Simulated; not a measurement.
# Rb2Br6I2, PBE: a self-consistent calculation at fixed positions

Program: an electronic-structure code (development build), plane waves with its own PAW datasets. The cell is a known structure type with other elements put in, then strained and with its atoms displaced. It was generated, and needn't be a real material.

## Input

Lengths are in Å, energies in eV and positions fractional. Keys for the starting density, mixing and convergence are left out.

```yaml
crystal:
  lattice:
    - [7.736489, 0.014189, -0.002722]
    - [-3.855957, 6.604218, -0.038418]
    - [-0.002311, -0.038988, 6.591186]
  atoms:
    - { symbol: Rb, position: [0.338837, 0.662443, 0.732446] }
    - { symbol: Rb, position: [0.662764, 0.338926, 0.22681] }
    - { symbol: Br, position: [0.146994, 0.332061, 0.268831] }
    - { symbol: Br, position: [0.845047, 0.157974, 0.738561] }
    - { symbol: Br, position: [0.670857, 0.839924, 0.286629] }
    - { symbol: Br, position: [0.830111, 0.664203, 0.730805] }
    - { symbol: Br, position: [0.168689, 0.827252, 0.266896] }
    - { symbol: Br, position: [0.298374, 0.144557, 0.765276] }
    - { symbol: I, position: [0.016785, 0.02875, 0.029973] }
    - { symbol: I, position: [0.973125, 0.974095, 0.498927] }
kpoints:
  mp_grid: { grid: [3, 3, 3], shift: [0.0, 0.0, 0.0] }
magnetization:
  spin_polarized: false
scf:
  occupations: { method: fermi_dirac }
  lower_state_search: "off"
hamiltonian:
  pseudopotentials: { kind: paw }
  xc: pbe
basis:
  ecutwfc: 420
```

## Result

- Free energy: -38258.2440 eV per cell, -3825.8244 eV per atom (its zero depends on the PAW datasets)
- Energy extrapolated to zero smearing: -38258.0504 eV per cell
- Valence electrons: 94
- k-points at the start of the run: 14
- Spin: not polarised

Electrons near each atom are the smooth valence density's integral over a sphere (radii in Å: Rb 1.40, Br 1.40, I 1.40). The spheres may overlap, only waves up to 11 Å⁻¹ are summed, and the values aren't ionic charges.

| Atom | Electrons |
|---|---|
| Rb 1 | 7.43 |
| Rb 2 | 7.42 |
| Br 3 | 6.16 |
| Br 4 | 6.15 |
| Br 5 | 6.18 |
| Br 6 | 6.12 |
| Br 7 | 6.11 |
| Br 8 | 6.13 |
| I 9 | 15.25 |
| I 10 | 15.22 |

Long-wave Fourier components of the smooth valence density, as its integral over the cell times exp(-iG·r), in electrons:

| h k l | d, Å | Re | Im |
|---|---|---|---|
| 1 0 0 | 6.688 | 29.9 | 0.65 |
| 1 -1 0 | 6.667 | 29.2 | 2.30 |
| 0 1 0 | 6.611 | 28.4 | 0.34 |
| 0 0 1 | 6.591 | -3.19 | -2.75 |
| 1 0 -1 | 4.710 | -3.18 | -1.42 |
| 1 -1 1 | 4.700 | -3.17 | -2.64 |
| 0 1 -1 | 4.696 | 2.54 | -5.50 |
| 1 0 1 | 4.679 | 1.66 | -5.65 |
| 1 -1 -1 | 4.674 | 2.00 | -0.96 |
| 0 1 1 | 4.640 | -3.34 | -9.08 |
| 2 -1 0 | 3.868 | 26.5 | 2.69 |
| 1 1 0 | 3.836 | 25.7 | -1.42 |
| 1 -2 0 | 3.823 | 25.8 | 1.92 |
| 2 0 0 | 3.344 | 6.26 | 0.32 |

This state isn't known to be the ground state.
